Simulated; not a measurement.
# Mn2S2Zn, a composed functional: a self-consistent calculation at fixed positions

Program: an electronic-structure code (development build), plane waves with its own PAW datasets. The cell is a known structure type with other elements put in, at an estimated volume. It was generated, and needn't be a real material.

## Input

Lengths are in Å, energies in eV and positions fractional. Keys for the starting density, mixing and convergence are left out.

```yaml
crystal:
  lattice:
    - [4.059547, 0.0, 0.0]
    - [-2.029773, 3.515672, 0.0]
    - [0.0, 0.0, 6.508744]
  atoms:
    - { symbol: Mn, position: [0.3333, 0.6667, 0.36944] }
    - { symbol: Mn, position: [0.6667, 0.3333, 0.63056] }
    - { symbol: S, position: [0.3333, 0.6667, 0.76793] }
    - { symbol: S, position: [0.6667, 0.3333, 0.23207] }
    - { symbol: Zn, position: [0.0, 0.0, 0.0] }
kpoints:
  mp_grid: { grid: [3, 3, 2], shift: [0, 0, 0] }
magnetization:
  spin_polarized: false
scf:
  occupations: { method: fermi_dirac, width: 0.0207 }
hamiltonian:
  pseudopotentials: { kind: paw }
  xc:
    exchange: pbe
    correlation: pbe
    exx: { coeff: 0.186, omega: 0.288 }
basis:
  ecutwfc: 420
```

## Result

The hybrid ran on the mesh above. Its free energy and density were then corrected to a 5×5×3 mesh, by adding the change that a PBE run showed between the two meshes.

- Free energy: -12914.8345 eV per cell, -2582.9669 eV per atom (its zero depends on the PAW datasets)
- Valence electrons: 54
- k-points at the start of the run: 8
- Spin: not polarised

Electrons near each atom are the smooth valence density's integral over a sphere (radii in Å: Mn 1.40, S 1.32, Zn 1.40). The spheres may overlap, only waves up to 11 Å⁻¹ are summed, and the values aren't ionic charges.

| Atom | Electrons |
|---|---|
| Mn 1 | 14.17 |
| Mn 2 | 14.17 |
| S 3 | 5.29 |
| S 4 | 5.29 |
| Zn 5 | 10.83 |

Long-wave Fourier components of the smooth valence density, as its integral over the cell times exp(-iG·r), in electrons:

| h k l | d, Å | Re | Im |
|---|---|---|---|
| 0 0 1 | 6.509 | -6.63 | 0.00 |
| 0 1 0 | 3.516 | -5.50 | 0.00 |
| 1 0 0 | 3.516 | -5.50 | 0.00 |
| 1 -1 0 | 3.516 | -5.57 | 0.00 |
| 0 0 2 | 3.254 | 1.48 | 0.00 |
| 0 1 1 | 3.093 | 24.2 | 0.00 |
| 0 1 -1 | 3.093 | 6.69 | 0.00 |
| 1 0 1 | 3.093 | 6.69 | 0.00 |
| 1 0 -1 | 3.093 | 24.2 | 0.00 |
| 1 -1 1 | 3.093 | 24.1 | 0.00 |
| 1 -1 -1 | 3.093 | 6.76 | 0.00 |
| 0 1 2 | 2.388 | -6.48 | 0.00 |
| 0 1 -2 | 2.388 | 25.3 | 0.00 |
| 1 0 2 | 2.388 | 25.3 | 0.00 |

This state isn't known to be the ground state.
